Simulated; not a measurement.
# Co4Ta2Ga2, a composed functional: a self-consistent calculation at fixed positions

Program: an electronic-structure code (development build), plane waves with its own PAW datasets. The cell is a slab in vacuum. It was generated, and needn't be a real material.

## Input

Lengths are in Å, energies in eV and positions fractional. Keys for the starting density, mixing and convergence are left out.

```yaml
crystal:
  lattice:
    - [4.188403, 0.0, 0.0]
    - [2.065625, 3.581223, 0.0]
    - [0.0, 0.0, 22.97143629]
  atoms:
    - { symbol: Co, position: [0.319776, 0.26274, 0.37002475] }
    - { symbol: Co, position: [0.64351, 0.603172, 0.52346168] }
    - { symbol: Co, position: [0.953748, 0.973305, 0.44803416] }
    - { symbol: Co, position: [0.274117, 0.319066, 0.59315512] }
    - { symbol: Ta, position: [0.624745, 0.605071, 0.40634891] }
    - { symbol: Ta, position: [0.945198, 0.980705, 0.55283481] }
    - { symbol: Ga, position: [0.277162, 0.307737, 0.48521444] }
    - { symbol: Ga, position: [0.621626, 0.616415, 0.62997525] }
kpoints:
  mp_grid: { grid: [5, 5, 1], shift: [0.0, 0.5, 0.0] }
magnetization:
  spin_polarized: false
scf:
  occupations: { method: gaussian, width: 0.0926 }
  lower_state_search: "off"
hamiltonian:
  pseudopotentials: { kind: paw }
  xc: { exchange: r2scan, correlation: pbe }
efield:
  axis: 3
  dipole_correction: true
  amplitude: 0.223
basis:
  ecutwfc: 500
```

## Result

- Free energy: -47982.9764 eV per cell, -5997.8720 eV per atom (its zero depends on the PAW datasets)
- Energy extrapolated to zero smearing: -47982.9687 eV per cell
- Valence electrons: 120
- k-points at the start of the run: 13
- Spin: not polarised

Electrons near each atom are the smooth valence density's integral over a sphere (radii in Å: Co 1.39, Ta 1.40, Ga 1.40). The spheres may overlap, only waves up to 11 Å⁻¹ are summed, and the values aren't ionic charges.

| Atom | Electrons |
|---|---|
| Co 1 | 16.59 |
| Co 2 | 17.26 |
| Co 3 | 17.10 |
| Co 4 | 16.95 |
| Ta 5 | 11.21 |
| Ta 6 | 11.48 |
| Ga 7 | 12.58 |
| Ga 8 | 12.04 |

Long-wave Fourier components of the smooth valence density, as the integral over the cell of the density times exp(-iG·r), in electrons:

| h k l | d, Å | Re | Im |
|---|---|---|---|
| 0 0 1 | 22.971 | -103 | -0.68 |
| 0 0 2 | 11.486 | 60.5 | 0.09 |
| 0 0 3 | 7.657 | -14.5 | 1.85 |
| 0 0 4 | 5.743 | -14.8 | -3.83 |
| 0 0 5 | 4.594 | 20.0 | 4.12 |
| 0 0 6 | 3.829 | -7.54 | -1.93 |
| 1 0 0 | 3.628 | -10.1 | -5.96 |
| 1 1 0 | 3.603 | -10.4 | -2.22 |
| 1 0 1 | 3.584 | 0.35 | 1.42 |
| 1 0 -1 | 3.584 | 11.2 | 5.30 |
| 0 1 0 | 3.581 | -13.4 | -12.5 |
| 1 1 1 | 3.559 | 13.1 | 3.01 |
| 1 1 -1 | 3.559 | -0.66 | 0.23 |
| 0 1 1 | 3.538 | 3.07 | 1.77 |

This state isn't known to be the ground state. Spin polarisation was switched off, and a magnetic state may lie much lower.
